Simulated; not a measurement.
# CuFMnP2O8, a composed functional: a self-consistent calculation at fixed positions

Program: an electronic-structure code (development build), plane waves with its own PAW datasets. The cell is a crystal's, with a point defect. It was generated, and needn't be a real material.

## Input

Lengths are in Å, energies in eV and positions fractional. Keys for the starting density, mixing and convergence are left out.

```yaml
crystal:
  lattice:
    - [4.995153, 0.031861, -0.147114]
    - [2.031058, 4.963882, -0.040696]
    - [0.228404, 1.935626, 6.209804]
  atoms:
    - { symbol: Cu, position: [0.49003, 0.022097, 0.509397] }
    - { symbol: F, position: [0.200307, 0.755072, 0.202117] }
    - { symbol: Mn, position: [0.777951, 0.278278, 0.826909] }
    - { symbol: P, position: [0.869891, 0.331528, 0.291978] }
    - { symbol: P, position: [0.125045, 0.649104, 0.708796] }
    - { symbol: O, position: [0.145968, 0.345431, 0.330442] }
    - { symbol: O, position: [0.818916, 0.637633, 0.669356] }
    - { symbol: O, position: [0.741196, 0.221457, 0.514024] }
    - { symbol: O, position: [0.272586, 0.772873, 0.494964] }
    - { symbol: O, position: [0.875041, 0.133426, 0.118646] }
    - { symbol: O, position: [0.11652, 0.874057, 0.843144] }
    - { symbol: O, position: [0.717689, 0.607872, 0.184395] }
    - { symbol: O, position: [0.354872, 0.384133, 0.817102] }
kpoints:
  mp_grid: { grid: [4, 4, 3], shift: [0.5, 0.5, 0.0] }
magnetization:
  spin_polarized: false
scf:
  occupations: { method: fermi_dirac }
  lower_state_search: "off"
hamiltonian:
  pseudopotentials: { kind: paw }
  xc:
    exchange: { pbe: { weight: 1.0, kappa: 1.005, mu: 0.192 } }
    correlation: lda
basis:
  ecutwfc: 420
```

## Result

- Free energy: -17493.9962 eV per cell, -1345.6920 eV per atom (its zero depends on the PAW datasets)
- Energy extrapolated to zero smearing: -17493.8189 eV per cell
- Valence electrons: 99
- k-points at the start of the run: 24
- Spin: not polarised

Electrons near each atom are the smooth valence density's integral over a sphere (radii in Å: Cu 1.40, F 0.96, Mn 1.40, P 1.39, O 0.95). The spheres may overlap, only waves up to 11 Å⁻¹ are summed, and the values aren't ionic charges.

| Atom | Electrons |
|---|---|
| Cu 1 | 18.64 |
| F 2 | 6.47 |
| Mn 3 | 14.73 |
| P 4 | 10.16 |
| P 5 | 9.04 |
| O 6 | 5.96 |
| O 7 | 5.87 |
| O 8 | 5.85 |
| O 9 | 5.71 |
| O 10 | 5.68 |
| O 11 | 5.67 |
| O 12 | 6.03 |
| O 13 | 6.03 |

Long-wave Fourier components of the smooth valence density, as its integral over the cell times exp(-iG·r), in electrons:

| h k l | d, Å | Re | Im |
|---|---|---|---|
| 0 0 1 | 6.206 | -16.0 | 7.52 |
| 0 1 0 | 4.721 | 5.58 | -9.01 |
| 1 0 0 | 4.584 | -0.77 | 6.99 |
| 0 1 1 | 4.460 | -7.57 | -2.81 |
| 1 1 0 | 4.239 | 9.59 | -2.57 |
| 1 0 -1 | 3.902 | 24.7 | 8.22 |
| 1 1 1 | 3.808 | 14.8 | 4.70 |
| 1 0 1 | 3.504 | 10.4 | 2.34 |
| 0 1 -1 | 3.308 | -19.2 | -1.21 |
| 1 1 -1 | 3.257 | 27.8 | -6.84 |
| 0 0 2 | 3.103 | -2.09 | 2.87 |
| 0 1 2 | 3.048 | 40.4 | -4.94 |
| 1 -1 -1 | 2.808 | 9.21 | 5.18 |
| 1 -1 0 | 2.781 | -28.7 | -5.78 |

This state isn't known to be the ground state.
